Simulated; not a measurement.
# Se2Rh2, HSE06: a self-consistent calculation at fixed positions

Program: an electronic-structure code (development build), plane waves with its own PAW datasets. The cell is strained, with displaced atoms. It was generated, and needn't be a real material.

## Input

Lengths are in Å, energies in eV and positions fractional. Keys for the starting density, mixing and convergence are left out.

```yaml
crystal:
  lattice:
    - [1.821372, 3.140961, -0.038353]
    - [-1.832654, 3.147474, -0.009241]
    - [-0.044107, -0.041632, 5.53263]
  atoms:
    - { symbol: Se, position: [0.237367, 0.404036, 0.289506] }
    - { symbol: Se, position: [0.641638, 0.673594, 0.714779] }
    - { symbol: Rh, position: [0.066502, 0.956826, 0.057561] }
    - { symbol: Rh, position: [0.017418, 0.950963, 0.496494] }
kpoints:
  mp_grid: { grid: [4, 4, 2], shift: [0, 0, 0] }
magnetization:
  spin_polarized: false
scf:
  occupations: { method: methfessel_paxton, width: 0.2318 }
hamiltonian:
  pseudopotentials: { kind: paw }
  xc: hse06
basis:
  ecutwfc: 420
```

## Result

The hybrid ran on the mesh above. Its free energy and density were then corrected to a 6×6×3 mesh, by adding the change that a PBE run showed between the two meshes.

- Free energy: -23749.3323 eV per cell, -5937.3331 eV per atom (its zero depends on the PAW datasets)
- Valence electrons: 66
- k-points at the start of the run: 20
- Spin: not polarised

Electrons near each atom are the smooth valence density's integral over a sphere (radii in Å: Se 1.40, Rh 1.40). The spheres may overlap, only waves up to 11 Å⁻¹ are summed, and the values aren't ionic charges.

| Atom | Electrons |
|---|---|
| Se 1 | 16.03 |
| Se 2 | 15.36 |
| Rh 3 | 16.61 |
| Rh 4 | 17.18 |

Long-wave Fourier components of the smooth valence density, as its integral over the cell times exp(-iG·r), in electrons:

| h k l | d, Å | Re | Im |
|---|---|---|---|
| 0 0 1 | 5.532 | -7.43 | -5.44 |
| 0 1 0 | 3.164 | 7.09 | 10.1 |
| 1 0 0 | 3.154 | 15.1 | -8.21 |
| 1 1 0 | 3.144 | 10.5 | -1.01 |
| 0 0 2 | 2.766 | -0.78 | -5.77 |
| 1 0 -1 | 2.765 | 19.0 | 8.65 |
| 0 1 1 | 2.754 | -10.8 | -1.22 |
| 1 1 -1 | 2.751 | -14.4 | -1.74 |
| 0 1 -1 | 2.739 | 15.9 | -0.98 |
| 1 1 1 | 2.716 | 18.1 | -4.68 |
| 1 0 1 | 2.715 | -19.1 | -12.3 |
| 1 0 -2 | 2.102 | 11.5 | -0.03 |
| 1 1 -2 | 2.092 | 26.8 | 7.33 |
| 0 1 2 | 2.089 | 27.7 | -4.65 |

This state isn't known to be the ground state.
